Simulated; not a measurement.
# C2Cd2Sb4, PBE: a self-consistent calculation at fixed positions

Program: an electronic-structure code (development build), plane waves with its own PAW datasets. The cell is a known structure type with other elements put in, then strained and with its atoms displaced. It was generated, and needn't be a real material.

## Input

Lengths are in Å, energies in eV and positions fractional. Keys for the starting density, mixing and convergence are left out.

```yaml
crystal:
  lattice:
    - [-0.042863, 5.777964, -0.245218]
    - [5.933217, -0.042863, -0.086726]
    - [3.02653, 3.097576, -5.608774]
  atoms:
    - { symbol: C, position: [0.501546, 0.498443, 0.994265] }
    - { symbol: C, position: [0.253597, 0.76053, 0.493883] }
    - { symbol: Cd, position: [0.008255, 0.006085, 0.990126] }
    - { symbol: Cd, position: [0.762243, 0.25498, 0.483342] }
    - { symbol: Sb, position: [0.369089, 0.411994, 0.751274] }
    - { symbol: Sb, position: [0.586518, 0.143205, 0.250116] }
    - { symbol: Sb, position: [0.868642, 0.845613, 0.751124] }
    - { symbol: Sb, position: [0.146431, 0.619105, 0.264951] }
kpoints:
  mp_grid: { grid: [4, 4, 4], shift: [0.5, 0.5, 0.0] }
magnetization:
  spin_polarized: false
scf:
  occupations: { method: fermi_dirac }
  lower_state_search: "off"
hamiltonian:
  pseudopotentials: { kind: paw }
  xc: pbe
basis:
  ecutwfc: 420
```

## Result

- Free energy: -42940.9208 eV per cell, -5367.6151 eV per atom (its zero depends on the PAW datasets)
- Energy extrapolated to zero smearing: -42940.9062 eV per cell
- Valence electrons: 108
- k-points at the start of the run: 32
- Spin: not polarised

Electrons near each atom are the smooth valence density's integral over a sphere (radii in Å: C 1.06, Cd 1.40, Sb 1.40). The spheres may overlap, only waves up to 11 Å⁻¹ are summed, and the values aren't ionic charges.

| Atom | Electrons |
|---|---|
| C 1 | 3.48 |
| C 2 | 3.46 |
| Cd 3 | 19.11 |
| Cd 4 | 19.20 |
| Sb 5 | 13.19 |
| Sb 6 | 13.21 |
| Sb 7 | 13.20 |
| Sb 8 | 13.22 |

Long-wave Fourier components of the smooth valence density, as its integral over the cell times exp(-iG·r), in electrons:

| h k l | d, Å | Re | Im |
|---|---|---|---|
| 0 0 1 | 5.426 | -0.91 | -0.69 |
| 1 0 1 | 5.278 | 10.3 | -9.91 |
| 0 1 1 | 5.272 | 8.46 | 11.2 |
| 0 1 0 | 5.139 | 8.73 | -12.2 |
| 1 0 0 | 4.919 | 11.9 | 9.54 |
| 1 -1 0 | 4.167 | 0.36 | -0.28 |
| 1 1 1 | 4.099 | 0.21 | -0.97 |
| 1 1 2 | 3.407 | 32.8 | -36.0 |
| 1 -1 1 | 3.371 | 32.3 | 39.2 |
| 1 -1 -1 | 3.243 | 36.9 | -39.9 |
| 1 0 2 | 3.188 | 13.6 | 15.7 |
| 1 1 0 | 3.150 | 32.1 | 33.3 |
| 0 1 2 | 3.131 | 16.1 | -13.3 |
| 0 1 -1 | 3.047 | 17.0 | 10.9 |

This state isn't known to be the ground state.
